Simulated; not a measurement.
# C5H10, r2SCAN: a self-consistent calculation at fixed positions

Program: an electronic-structure code (development build), plane waves with its own PAW datasets. The system is an isolated atom, molecule or cluster in a periodic box.

## Input

Lengths are in Å, energies in eV and positions fractional. Keys for the starting density, mixing and convergence are left out.

```yaml
crystal:
  lattice:
    - [13.658788, 0.0, 0.0]
    - [0.0, 13.288861, 0.0]
    - [0.0, 0.0, 13.818548]
  atoms:
    - { symbol: C, position: [0.585412493, 0.553693003, 0.471338677] }
    - { symbol: C, position: [0.484051126, 0.537433218, 0.416715687] }
    - { symbol: C, position: [0.428045088, 0.467937455, 0.491437245] }
    - { symbol: C, position: [0.579260198, 0.49890012, 0.572938991] }
    - { symbol: C, position: [0.480151369, 0.452556834, 0.582079945] }
    - { symbol: H, position: [0.596473592, 0.630480876, 0.489983691] }
    - { symbol: H, position: [0.640488746, 0.518712924, 0.431465243] }
    - { symbol: H, position: [0.460791038, 0.618769081, 0.409992583] }
    - { symbol: H, position: [0.500334565, 0.495912215, 0.355354861] }
    - { symbol: H, position: [0.359511254, 0.515996438, 0.506545949] }
    - { symbol: H, position: [0.408866124, 0.406791991, 0.455862435] }
    - { symbol: H, position: [0.637990275, 0.441627102, 0.577213583] }
    - { symbol: H, position: [0.592625161, 0.547850828, 0.633404253] }
    - { symbol: H, position: [0.484124992, 0.369519124, 0.589353332] }
    - { symbol: H, position: [0.439131887, 0.484235276, 0.644645139] }
kpoints:
  mp_grid: { grid: [1, 1, 1], shift: [0.0, 0.0, 0.0] }
magnetization:
  spin_polarized: false
scf:
  occupations: { method: fixed }
  lower_state_search: "off"
hamiltonian:
  pseudopotentials: { kind: paw }
  xc: r2scan
basis:
  ecutwfc: 500
```

## Result

- Free energy: -1418.5936 eV per cell, -94.5729 eV per atom (its zero depends on the PAW datasets)
- Valence electrons: 30
- k-points at the start of the run: 1
- Spin: not polarised

Electrons near each atom are the smooth valence density's integral over a sphere (radii in Å: C 1.06, H 0.66). The spheres may overlap, only waves up to 11 Å⁻¹ are summed, and the values aren't ionic charges.

| Atom | Electrons |
|---|---|
| C 1 | 4.62 |
| C 2 | 4.55 |
| C 3 | 4.78 |
| C 4 | 4.66 |
| C 5 | 4.79 |
| H 6 | 0.92 |
| H 7 | 0.95 |
| H 8 | 0.84 |
| H 9 | 0.96 |
| H 10 | 0.82 |
| H 11 | 1.04 |
| H 12 | 0.87 |
| H 13 | 0.91 |
| H 14 | 0.87 |
| H 15 | 0.86 |

Long-wave Fourier components of the smooth valence density, as its integral over the cell times exp(-iG·r), in electrons:

| h k l | d, Å | Re | Im |
|---|---|---|---|
| 0 0 1 | 13.819 | -26.2 | 1.28 |
| 1 0 0 | 13.659 | -26.1 | 1.88 |
| 0 1 0 | 13.289 | -27.5 | 0.41 |
| 1 0 1 | 9.714 | 21.9 | -2.64 |
| 1 0 -1 | 9.714 | 23.5 | -0.60 |
| 0 1 1 | 9.578 | 25.9 | -1.64 |
| 0 1 -1 | 9.578 | 22.1 | 0.81 |
| 1 1 0 | 9.525 | 22.4 | -1.97 |
| 1 -1 0 | 9.525 | 25.5 | -1.47 |
| 1 1 1 | 7.842 | -20.3 | 2.72 |
| 1 1 -1 | 7.842 | -18.3 | 0.72 |
| 1 -1 1 | 7.842 | -19.7 | 2.15 |
| 1 -1 -1 | 7.842 | -24.8 | 0.25 |
| 0 0 2 | 6.909 | 16.8 | -1.63 |

This state isn't known to be the ground state.
